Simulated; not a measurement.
# Ni2Mn4O8, a composed functional: a self-consistent calculation at fixed positions

Program: an electronic-structure code (development build), plane waves with its own PAW datasets. The cell is a known structure type with other elements put in, at an estimated volume. It was generated, and needn't be a real material.

## Input

Lengths are in Å, energies in eV and positions fractional. Keys for the starting density, mixing and convergence are left out.

```yaml
crystal:
  lattice:
    - [0.0, 5.628408, 0.0]
    - [5.628408, 0.0, 0.0]
    - [2.814204, 2.814204, -4.542466]
  atoms:
    - { symbol: Ni, position: [0.0, 0.0, 0.0] }
    - { symbol: Ni, position: [0.75, 0.25, 0.5] }
    - { symbol: Mn, position: [0.875, 0.625, 0.75] }
    - { symbol: Mn, position: [0.375, 0.625, 0.25] }
    - { symbol: Mn, position: [0.375, 0.625, 0.75] }
    - { symbol: Mn, position: [0.375, 0.125, 0.25] }
    - { symbol: O, position: [0.613, 0.386, 0.228] }
    - { symbol: O, position: [0.136, 0.409, 0.728] }
    - { symbol: O, position: [0.159, 0.386, 0.228] }
    - { symbol: O, position: [0.136, 0.863, 0.728] }
    - { symbol: O, position: [0.137, 0.864, 0.272] }
    - { symbol: O, position: [0.614, 0.387, 0.772] }
    - { symbol: O, position: [0.591, 0.864, 0.272] }
    - { symbol: O, position: [0.614, 0.841, 0.772] }
kpoints:
  mp_grid: { grid: [4, 4, 4], shift: [0.0, 0.0, 0.5] }
magnetization:
  spin_polarized: false
scf:
  occupations: { method: fermi_dirac, width: 0.1029 }
  lower_state_search: "off"
hamiltonian:
  pseudopotentials: { kind: paw }
  xc: { exchange: { b88: 0.26, rpbe: 0.74 }, correlation: lda }
basis:
  ecutwfc: 420
```

## Result

- Free energy: -32085.8881 eV per cell, -2291.8491 eV per atom (its zero depends on the PAW datasets)
- Energy extrapolated to zero smearing: -32085.4735 eV per cell
- Valence electrons: 144
- k-points at the start of the run: 11
- Spin: not polarised

Electrons near each atom are the smooth valence density's integral over a sphere (radii in Å: Ni 1.38, Mn 1.40, O 0.95). The spheres may overlap, only waves up to 11 Å⁻¹ are summed, and the values aren't ionic charges.

| Atom | Electrons |
|---|---|
| Ni 1 | 17.78 |
| Ni 2 | 17.78 |
| Mn 3 | 15.44 |
| Mn 4 | 15.44 |
| Mn 5 | 15.44 |
| Mn 6 | 15.44 |
| O 7 | 5.75 |
| O 8 | 5.75 |
| O 9 | 5.75 |
| O 10 | 5.75 |
| O 11 | 5.75 |
| O 12 | 5.75 |
| O 13 | 5.75 |
| O 14 | 5.75 |

Long-wave Fourier components of the smooth valence density, as its integral over the cell times exp(-iG·r), in electrons:

| h k l | d, Å | Re | Im |
|---|---|---|---|
| 0 1 0 | 4.785 | -5.27 | 5.27 |
| 0 1 1 | 4.785 | -5.27 | -5.27 |
| 1 0 0 | 4.785 | -5.27 | -5.27 |
| 1 0 1 | 4.785 | -5.27 | 5.27 |
| 1 1 0 | 2.994 | 27.7 | 0.00 |
| 1 1 2 | 2.994 | 27.7 | 0.00 |
| 1 -1 1 | 2.994 | 27.7 | 0.00 |
| 1 -1 -1 | 2.994 | 27.7 | 0.00 |
| 0 2 1 | 2.814 | 27.0 | 0.00 |
| 2 0 1 | 2.814 | 27.0 | 0.00 |
| 0 1 2 | 2.667 | 25.6 | -25.6 |
| 0 1 -1 | 2.667 | 25.6 | 25.6 |
| 1 0 2 | 2.667 | 25.6 | 25.6 |
| 1 0 -1 | 2.667 | 25.6 | -25.6 |

This state isn't known to be the ground state.
